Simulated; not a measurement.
# OsCl2, PBE with spin-orbit coupling: a self-consistent calculation at fixed positions

Program: an electronic-structure code (development build), plane waves with its own PAW datasets. The cell is a known structure type with other elements put in, at an estimated volume. It was generated, and needn't be a real material.

## Input

Lengths are in Å, energies in eV and positions fractional. Keys for the starting density, mixing and convergence are left out.

```yaml
crystal:
  lattice:
    - [3.5655809, 0.0, 0.0]
    - [-1.78278994, 3.08788756, 0.0]
    - [0.0, -2.05858768, 5.9375162]
  atoms:
    - { symbol: Os, position: [0.0, 0.0, 0.0], spin: 2, spin_axis: [0.0, -0.32758, 0.94482] }
    - { symbol: Cl, position: [0.2551, 0.5102, 0.7653] }
    - { symbol: Cl, position: [0.7449, 0.4898, 0.2347] }
kpoints:
  mp_grid: { grid: [6, 6, 3], shift: [0.0, 0.5, 0.5] }
magnetization:
  noncollinear: true
  spin_orbit: true
scf:
  occupations: { method: fermi_dirac }
hamiltonian:
  pseudopotentials: { kind: paw_fr }
  xc: pbe
basis:
  ecutwfc: 420
```

## Result

- Free energy: -13572.0212 eV per cell, -4524.0071 eV per atom (its zero depends on the PAW datasets)
- Energy extrapolated to zero smearing: -13572.0165 eV per cell
- Valence electrons: 30
- k-points at the start of the run: 33
- Spin: spinor wavefunctions, with every site's spin moment under 0.01 μB

Electrons near each atom are the smooth valence density's integral over a sphere (radii in Å: Os 1.40, Cl 1.28). The spheres may overlap, only waves up to 11 Å⁻¹ are summed, and the values aren't ionic charges.

| Atom | Electrons |
|---|---|
| Os 1 | 14.70 |
| Cl 2 | 6.27 |
| Cl 3 | 6.27 |

Long-wave Fourier components of the smooth valence density, as its integral over the cell times exp(-iG·r), in electrons:

| h k l | d, Å | Re | Im |
|---|---|---|---|
| 0 0 1 | 5.938 | 14.7 | 0.00 |
| 0 1 -1 | 3.042 | 9.01 | 0.00 |
| 1 0 0 | 3.042 | 9.01 | 0.00 |
| 1 -1 0 | 3.042 | 9.01 | 0.00 |
| 0 0 2 | 2.969 | 2.41 | 0.00 |
| 0 1 0 | 2.917 | 2.23 | 0.00 |
| 1 0 -1 | 2.917 | 2.23 | 0.00 |
| 1 -1 1 | 2.917 | 2.23 | 0.00 |
| 0 1 -2 | 2.538 | 12.6 | 0.00 |
| 1 0 1 | 2.538 | 12.6 | 0.00 |
| 1 -1 -1 | 2.538 | 12.6 | 0.00 |
| 0 1 1 | 2.333 | 5.99 | 0.00 |
| 1 -1 2 | 2.333 | 5.99 | 0.00 |
| 1 0 -2 | 2.333 | 5.99 | 0.00 |

This state isn't known to be the ground state.
